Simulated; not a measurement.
# Cu2Y2Si2B, r2SCAN: a self-consistent calculation at fixed positions

Program: an electronic-structure code (development build), plane waves with its own PAW datasets. The cell is a crystal's, with a point defect. It was generated, and needn't be a real material.

## Input

Lengths are in Å, energies in eV and positions fractional. Keys for the starting density, mixing and convergence are left out.

```yaml
crystal:
  lattice:
    - [4.11729, 0.012336, -0.032772]
    - [-2.047962, 3.582574, 0.00774]
    - [-0.058859, -0.017931, 7.308211]
  atoms:
    - { symbol: Cu, position: [0.342092, 0.667321, 0.250267] }
    - { symbol: Cu, position: [0.64041, 0.297339, 0.739087] }
    - { symbol: "Y", position: [0.023349, 0.999725, 0.007575] }
    - { symbol: "Y", position: [0.048387, 0.029447, 0.526808] }
    - { symbol: Si, position: [0.350344, 0.68163, 0.734302] }
    - { symbol: Si, position: [0.671407, 0.327455, 0.265442] }
    - { symbol: B, position: [0.606834, 0.314725, 0.044936] }
kpoints:
  mp_grid: { grid: [5, 5, 3], shift: [0.5, 0.5, 0.0] }
magnetization:
  spin_polarized: false
scf:
  occupations: { method: cold, width: 0.0352 }
  lower_state_search: "off"
hamiltonian:
  pseudopotentials: { kind: paw }
  xc: r2scan
basis:
  ecutwfc: 500
```

## Result

- Free energy: -22416.5504 eV per cell, -3202.3643 eV per atom (its zero depends on the PAW datasets)
- Energy extrapolated to zero smearing: -22416.5503 eV per cell
- Valence electrons: 71
- k-points at the start of the run: 38
- Spin: not polarised

Electrons near each atom are the smooth valence density's integral over a sphere (radii in Å: Cu 1.40, Y 1.40, Si 1.40, B 1.15). The spheres may overlap, only waves up to 11 Å⁻¹ are summed, and the values aren't ionic charges.

| Atom | Electrons |
|---|---|
| Cu 1 | 18.78 |
| Cu 2 | 19.09 |
| Y 3 | 9.23 |
| Y 4 | 9.05 |
| Si 5 | 3.59 |
| Si 6 | 4.17 |
| B 7 | 3.33 |

Long-wave Fourier components of the smooth valence density, as its integral over the cell times exp(-iG·r), in electrons:

| h k l | d, Å | Re | Im |
|---|---|---|---|
| 0 0 1 | 7.307 | 0.76 | 0.40 |
| 0 0 2 | 3.654 | -20.6 | -5.96 |
| 0 1 0 | 3.589 | -2.00 | -4.25 |
| 1 0 0 | 3.580 | -9.50 | -2.60 |
| 1 -1 0 | 3.562 | -5.48 | -2.56 |
| 1 0 -1 | 3.236 | 21.3 | 1.54 |
| 0 1 -1 | 3.227 | -24.8 | -3.52 |
| 1 -1 -1 | 3.216 | -22.8 | -0.41 |
| 0 1 1 | 3.215 | 24.8 | 4.52 |
| 1 0 1 | 3.195 | -21.5 | 0.61 |
| 1 -1 1 | 3.188 | 23.6 | -1.47 |
| 1 0 -2 | 2.578 | 22.7 | -0.27 |
| 0 1 -2 | 2.566 | 21.5 | 0.51 |
| 1 -1 -2 | 2.565 | 24.4 | -2.24 |

This state isn't known to be the ground state.
